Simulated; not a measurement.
# Li3As3Mg3, PBE: a self-consistent calculation at fixed positions

Program: an electronic-structure code (development build), plane waves with its own PAW datasets. The cell is a known structure type with other elements put in, at an estimated volume. It was generated, and needn't be a real material.

## Input

Lengths are in Å, energies in eV and positions fractional. Keys for the starting density, mixing and convergence are left out.

```yaml
crystal:
  lattice:
    - [3.403421, 5.894897, 0.0]
    - [-3.403421, 5.894897, 0.0]
    - [0.0, 0.0, 4.204989]
  atoms:
    - { symbol: Li, position: [0.56823, 0.43177, 0.0] }
    - { symbol: Li, position: [0.43177, 0.0, 0.0] }
    - { symbol: Li, position: [0.0, 0.56823, 0.0] }
    - { symbol: As, position: [0.0, 0.0, 0.0] }
    - { symbol: Mg, position: [0.2428, 0.7572, 0.5] }
    - { symbol: Mg, position: [0.7572, 0.0, 0.5] }
    - { symbol: Mg, position: [0.0, 0.2428, 0.5] }
    - { symbol: As, position: [0.3333, 0.3334, 0.5] }
    - { symbol: As, position: [0.6667, 0.6666, 0.5] }
kpoints:
  mp_grid: { grid: [3, 3, 4], shift: [0.0, 0.0, 0.5] }
magnetization:
  spin_polarized: false
scf:
  occupations: { method: fermi_dirac }
  lower_state_search: "off"
hamiltonian:
  pseudopotentials: { kind: paw }
  xc: pbe
basis:
  ecutwfc: 420
```

## Result

- Free energy: -20959.1505 eV per cell, -2328.7945 eV per atom (its zero depends on the PAW datasets)
- Energy extrapolated to zero smearing: -20959.1495 eV per cell
- Valence electrons: 84
- k-points at the start of the run: 8
- Spin: not polarised

Electrons near each atom are the smooth valence density's integral over a sphere (radii in Å: Li 1.40, As 1.40, Mg 1.40). The spheres may overlap, only waves up to 11 Å⁻¹ are summed, and the values aren't ionic charges.

| Atom | Electrons |
|---|---|
| Li 1 | 2.54 |
| Li 2 | 2.54 |
| Li 3 | 2.54 |
| As 4 | 14.24 |
| Mg 5 | 9.08 |
| Mg 6 | 9.08 |
| Mg 7 | 9.08 |
| As 8 | 14.13 |
| As 9 | 14.13 |

Long-wave Fourier components of the smooth valence density, as the integral over the cell of the density times exp(-iG·r), in electrons:

| h k l | d, Å | Re | Im |
|---|---|---|---|
| 0 1 0 | 5.895 | 7.42 | 0.00 |
| 1 0 0 | 5.895 | 7.43 | 0.00 |
| 1 1 0 | 5.895 | 7.43 | 0.00 |
| 0 0 1 | 4.205 | -29.8 | 0.00 |
| 0 1 1 | 3.423 | 12.2 | 0.00 |
| 0 1 -1 | 3.423 | 12.2 | 0.00 |
| 1 0 1 | 3.423 | 12.2 | 0.00 |
| 1 0 -1 | 3.423 | 12.2 | 0.00 |
| 1 1 1 | 3.423 | 12.2 | 0.00 |
| 1 1 -1 | 3.423 | 12.2 | 0.00 |
| 1 2 0 | 3.403 | 23.9 | 11.1 |
| 1 -1 0 | 3.403 | 23.9 | 11.1 |
| 2 1 0 | 3.403 | 23.9 | -11.1 |
| 0 2 0 | 2.947 | -2.81 | 0.00 |

This state isn't known to be the ground state.
